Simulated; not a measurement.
# Ag2Ga2Cl8Be, PBE: a self-consistent calculation at fixed positions

Program: an electronic-structure code (development build), plane waves with its own PAW datasets. The cell is a crystal's, with a point defect. It was generated, and needn't be a real material.

## Input

Lengths are in Å, energies in eV and positions fractional. Keys for the starting density, mixing and convergence are left out.

```yaml
crystal:
  lattice:
    - [5.521316, -0.065319, 0.038525]
    - [-0.065319, 5.55931, -0.050777]
    - [0.072614, -0.095707, 10.512089]
  atoms:
    - { symbol: Ag, position: [0.982718, 0.983159, 0.487037] }
    - { symbol: Ag, position: [0.032126, 0.055559, 0.002701] }
    - { symbol: Ga, position: [0.019821, 0.515582, 0.246506] }
    - { symbol: Ga, position: [0.480901, 0.984179, 0.754934] }
    - { symbol: Cl, position: [0.24359, 0.214831, 0.384441] }
    - { symbol: Cl, position: [0.285275, 0.787858, 0.636884] }
    - { symbol: Cl, position: [0.748956, 0.758732, 0.364004] }
    - { symbol: Cl, position: [0.731472, 0.208019, 0.615421] }
    - { symbol: Cl, position: [0.242932, 0.711098, 0.147952] }
    - { symbol: Cl, position: [0.291477, 0.245905, 0.880118] }
    - { symbol: Cl, position: [0.773129, 0.297552, 0.123939] }
    - { symbol: Cl, position: [0.757952, 0.765646, 0.866918] }
    - { symbol: Be, position: [0.924696, 0.481389, 0.765807] }
kpoints:
  mp_grid: { grid: [3, 3, 2], shift: [0.0, 0.5, 0.0] }
magnetization:
  spin_polarized: true
scf:
  occupations: { method: fermi_dirac }
hamiltonian:
  pseudopotentials: { kind: paw }
  xc: pbe
total_charge: -1
basis:
  ecutwfc: 420
```

## Result

- Free energy: -31472.6266 eV per cell, -2420.9713 eV per atom (its zero depends on the PAW datasets)
- Energy extrapolated to zero smearing: -31472.5445 eV per cell
- Valence electrons: 123
- k-points at the start of the run: 10
- Spin: collinear
- Total spin moment of the cell: about -0.1 μB

Electrons near each atom are the smooth valence density's integral over a sphere (radii in Å: Ag 1.40, Ga 1.40, Cl 1.28, Be 1.31). The spheres may overlap, only waves up to 11 Å⁻¹ are summed, and the values aren't ionic charges. The spin moments are the program's own, from other spheres that don't overlap.

| Atom | Electrons | Spin moment, μB |
|---|---|---|
| Ag 1 | 18.54 | 0.00 |
| Ag 2 | 18.27 | 0.00 |
| Ga 3 | 12.64 | 0.03 |
| Ga 4 | 12.74 | 0.01 |
| Cl 5 | 6.35 | 0.02 |
| Cl 6 | 6.47 | -0.01 |
| Cl 7 | 6.39 | 0.02 |
| Cl 8 | 6.35 | -0.02 |
| Cl 9 | 6.47 | 0.01 |
| Cl 10 | 6.43 | 0.00 |
| Cl 11 | 6.34 | 0.02 |
| Cl 12 | 6.31 | -0.01 |
| Be 13 | 1.48 | -0.13 |

Long-wave Fourier components of the smooth valence density, as its integral over the cell times exp(-iG·r), in electrons:

| h k l | d, Å | Re | Im |
|---|---|---|---|
| 0 0 1 | 10.510 | 0.18 | -0.65 |
| 0 1 0 | 5.558 | 32.9 | -1.78 |
| 1 0 0 | 5.520 | 32.0 | -3.51 |
| 0 0 2 | 5.255 | 7.02 | 2.98 |
| 0 1 -1 | 4.950 | -5.80 | -29.9 |
| 1 0 1 | 4.914 | 0.29 | -29.8 |
| 0 1 1 | 4.877 | -4.80 | 15.5 |
| 1 0 -1 | 4.860 | 1.32 | 20.5 |
| 1 -1 0 | 3.963 | 8.12 | 1.20 |
| 1 1 0 | 3.871 | 5.17 | -5.18 |
| 0 1 -2 | 3.853 | 29.5 | -14.6 |
| 1 0 2 | 3.832 | 27.6 | 2.24 |
| 0 1 2 | 3.784 | 28.2 | -4.99 |
| 1 0 -2 | 3.780 | 27.9 | 0.60 |

This state isn't known to be the ground state.
